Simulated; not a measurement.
# PdCl4Rb2, a composed functional: a self-consistent calculation at fixed positions

Program: an electronic-structure code (development build), plane waves with its own PAW datasets. The cell is a known structure type with other elements put in, at an estimated volume. It was generated, and needn't be a real material.

## Input

Lengths are in Å, energies in eV and positions fractional. Keys for the starting density, mixing and convergence are left out.

```yaml
crystal:
  lattice:
    - [7.15353626, 0.0, 0.0]
    - [0.0, 7.15353626, 0.0]
    - [0.0, 0.0, 4.16021213]
  atoms:
    - { symbol: Pd, position: [0.0, 0.0, 0.0] }
    - { symbol: Cl, position: [0.23, 0.23, 0.0] }
    - { symbol: Cl, position: [0.77, 0.23, 0.0] }
    - { symbol: Cl, position: [0.77, 0.77, 0.0] }
    - { symbol: Cl, position: [0.23, 0.77, 0.0] }
    - { symbol: Rb, position: [0.5, 0.0, 0.5] }
    - { symbol: Rb, position: [0.0, 0.5, 0.5] }
kpoints:
  mp_grid: { grid: [3, 3, 4], shift: [0.0, 0.0, 0.5] }
magnetization:
  spin_polarized: false
scf:
  occupations: { method: methfessel_paxton, width: 0.0296 }
  lower_state_search: "off"
hamiltonian:
  pseudopotentials: { kind: paw }
  xc: { exchange: { rpw86: 0.67, slater: 0.33 }, correlation: pbe }
basis:
  ecutwfc: 420
```

## Result

- Free energy: -17734.1136 eV per cell, -2533.4448 eV per atom (its zero depends on the PAW datasets)
- Energy extrapolated to zero smearing: -17734.1136 eV per cell
- Valence electrons: 64
- k-points at the start of the run: 6
- Spin: not polarised

Electrons near each atom are the smooth valence density's integral over a sphere (radii in Å: Pd 1.40, Cl 1.28, Rb 1.40). The spheres may overlap, only waves up to 11 Å⁻¹ are summed, and the values aren't ionic charges.

| Atom | Electrons |
|---|---|
| Pd 1 | 17.35 |
| Cl 2 | 6.22 |
| Cl 3 | 6.22 |
| Cl 4 | 6.22 |
| Cl 5 | 6.22 |
| Rb 6 | 7.45 |
| Rb 7 | 7.45 |

Long-wave Fourier components of the smooth valence density, as its integral over the cell times exp(-iG·r), in electrons:

| h k l | d, Å | Re | Im |
|---|---|---|---|
| 0 1 0 | 7.154 | 19.6 | 0.00 |
| 1 0 0 | 7.154 | 19.6 | 0.00 |
| 1 1 0 | 5.058 | 2.38 | 0.00 |
| 1 -1 0 | 5.058 | 2.38 | 0.00 |
| 0 0 1 | 4.160 | 22.2 | 0.00 |
| 0 1 1 | 3.596 | 15.2 | 0.00 |
| 0 1 -1 | 3.596 | 15.2 | 0.00 |
| 1 0 1 | 3.596 | 15.2 | 0.00 |
| 1 0 -1 | 3.596 | 15.2 | 0.00 |
| 0 2 0 | 3.577 | 6.35 | 0.00 |
| 2 0 0 | 3.577 | 6.35 | 0.00 |
| 1 1 1 | 3.213 | 21.3 | 0.00 |
| 1 1 -1 | 3.213 | 21.3 | 0.00 |
| 1 -1 1 | 3.213 | 21.3 | 0.00 |

This state isn't known to be the ground state.
